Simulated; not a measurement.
# Ga2O6La2, r2SCAN: a self-consistent calculation at fixed positions

Program: an electronic-structure code (development build), plane waves with its own PAW datasets. The cell is strained, with displaced atoms. It was generated, and needn't be a real material.

## Input

Lengths are in Å, energies in eV and positions fractional. Keys for the starting density, mixing and convergence are left out.

```yaml
crystal:
  lattice:
    - [2.972776, 1.703922, 4.683116]
    - [-2.692799, 1.574049, 4.556233]
    - [0.027515, -3.183314, 4.585851]
  atoms:
    - { symbol: Ga, position: [0.999592, 0.999329, 0.991444] }
    - { symbol: Ga, position: [0.498424, 0.51815, 0.486151] }
    - { symbol: O, position: [0.804827, 0.691025, 0.256393] }
    - { symbol: O, position: [0.254418, 0.805804, 0.690892] }
    - { symbol: O, position: [0.676625, 0.250589, 0.804542] }
    - { symbol: O, position: [0.203818, 0.300154, 0.741216] }
    - { symbol: O, position: [0.746527, 0.211389, 0.297441] }
    - { symbol: O, position: [0.305485, 0.741366, 0.219776] }
    - { symbol: La, position: [0.24122, 0.249406, 0.265509] }
    - { symbol: La, position: [0.751762, 0.761103, 0.751751] }
kpoints:
  mp_grid: { grid: [4, 4, 4], shift: [0.0, 0.5, 0.0] }
magnetization:
  spin_polarized: false
scf:
  occupations: { method: methfessel_paxton, width: 0.023 }
  lower_state_search: "off"
hamiltonian:
  pseudopotentials: { kind: paw }
  xc: r2scan
basis:
  ecutwfc: 500
```

## Result

- Free energy: -23534.5734 eV per cell, -2353.4573 eV per atom (its zero depends on the PAW datasets)
- Energy extrapolated to zero smearing: -23534.5734 eV per cell
- Valence electrons: 84
- k-points at the start of the run: 32
- Spin: not polarised

Electrons near each atom are the smooth valence density's integral over a sphere (radii in Å: Ga 1.40, O 0.95, La 1.40). The spheres may overlap, only waves up to 11 Å⁻¹ are summed, and the values aren't ionic charges.

| Atom | Electrons |
|---|---|
| Ga 1 | 12.48 |
| Ga 2 | 13.09 |
| O 3 | 5.75 |
| O 4 | 5.77 |
| O 5 | 5.72 |
| O 6 | 5.72 |
| O 7 | 5.73 |
| O 8 | 5.76 |
| La 9 | 8.11 |
| La 10 | 8.04 |

Long-wave Fourier components of the smooth valence density, as the integral over the cell of the density times exp(-iG·r), in electrons:

| h k l | d, Å | Re | Im |
|---|---|---|---|
| 1 0 0 | 4.753 | -0.72 | -0.42 |
| 1 1 1 | 4.605 | -1.48 | 0.82 |
| 0 0 1 | 4.532 | -1.78 | -0.70 |
| 0 1 0 | 4.477 | -0.24 | 0.88 |
| 1 0 1 | 3.991 | 17.9 | 2.30 |
| 1 1 0 | 3.975 | 17.7 | -0.64 |
| 0 1 1 | 3.955 | 18.2 | 1.35 |
| 2 1 1 | 2.900 | 17.9 | -0.35 |
| 1 0 -1 | 2.850 | 14.7 | 0.96 |
| 1 -1 0 | 2.828 | 15.0 | 0.41 |
| 1 1 2 | 2.791 | 16.1 | 1.38 |
| 1 2 1 | 2.760 | 16.1 | -0.67 |
| 0 1 -1 | 2.740 | 14.3 | -3.64 |
| 2 1 0 | 2.460 | -10.9 | 0.28 |

This state isn't known to be the ground state.
